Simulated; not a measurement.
# P2O8Y2, PBE: a self-consistent calculation at fixed positions

Program: an electronic-structure code (development build), plane waves with its own PAW datasets. The cell matches entry 8104397 of the Crystallography Open Database, at 1.040 times its volume per atom.

## Input

Lengths are in Å, energies in eV and positions fractional. Keys for the starting density, mixing and convergence are left out.

```yaml
crystal:
  lattice:
    - [-3.483827, 3.483827, 3.057339]
    - [3.483827, -3.483827, 3.057339]
    - [3.483827, 3.483827, -3.057339]
  atoms:
    - { symbol: P, position: [0.625, 0.375, 0.25] }
    - { symbol: P, position: [0.375, 0.625, 0.75] }
    - { symbol: O, position: [0.298, 0.234, 0.064] }
    - { symbol: O, position: [0.234, 0.67, 0.936] }
    - { symbol: O, position: [0.67, 0.234, 0.436] }
    - { symbol: O, position: [0.234, 0.298, 0.564] }
    - { symbol: O, position: [0.702, 0.766, 0.936] }
    - { symbol: O, position: [0.766, 0.702, 0.436] }
    - { symbol: O, position: [0.33, 0.766, 0.564] }
    - { symbol: O, position: [0.766, 0.33, 0.064] }
    - { symbol: "Y", position: [0.875, 0.125, 0.75] }
    - { symbol: "Y", position: [0.125, 0.875, 0.25] }
kpoints:
  mp_grid: { grid: [4, 4, 4], shift: [0.5, 0.5, 0.5] }
magnetization:
  spin_polarized: false
scf:
  occupations: { method: fermi_dirac }
  lower_state_search: "off"
hamiltonian:
  pseudopotentials: { kind: paw }
  xc: pbe
basis:
  ecutwfc: 420
```

## Result

- Free energy: -13763.8052 eV per cell, -1146.9838 eV per atom (its zero depends on the PAW datasets)
- Energy extrapolated to zero smearing: -13763.8052 eV per cell
- Valence electrons: 80
- k-points at the start of the run: 11
- Spin: not polarised

Electrons near each atom are the smooth valence density's integral over a sphere (radii in Å: P 1.39, O 0.95, Y 1.40). The spheres may overlap, only waves up to 11 Å⁻¹ are summed, and the values aren't ionic charges.

| Atom | Electrons |
|---|---|
| P 1 | 9.43 |
| P 2 | 9.43 |
| O 3 | 5.89 |
| O 4 | 5.89 |
| O 5 | 5.89 |
| O 6 | 5.89 |
| O 7 | 5.89 |
| O 8 | 5.89 |
| O 9 | 5.89 |
| O 10 | 5.89 |
| Y 11 | 8.81 |
| Y 12 | 8.81 |

Long-wave Fourier components of the smooth valence density, as its integral over the cell times exp(-iG·r), in electrons:

| h k l | d, Å | Re | Im |
|---|---|---|---|
| 0 1 0 | 4.596 | 0.22 | 0.00 |
| 0 1 -1 | 4.596 | -0.22 | 0.00 |
| 1 0 0 | 4.596 | 0.22 | 0.00 |
| 1 0 -1 | 4.596 | 0.22 | 0.00 |
| 1 -1 1 | 3.484 | -22.0 | 0.00 |
| 1 -1 -1 | 3.484 | 22.0 | 0.00 |
| 0 1 1 | 2.776 | -2.85 | 0.00 |
| 0 1 -2 | 2.776 | 2.85 | 0.00 |
| 1 0 1 | 2.776 | 2.85 | 0.00 |
| 1 0 -2 | 2.776 | 2.85 | 0.00 |
| 1 -2 0 | 2.776 | 2.85 | 0.00 |
| 1 -2 1 | 2.776 | 2.85 | 0.00 |
| 2 -1 0 | 2.776 | 2.85 | 0.00 |
| 2 -1 -1 | 2.776 | -2.85 | 0.00 |

This state isn't known to be the ground state.
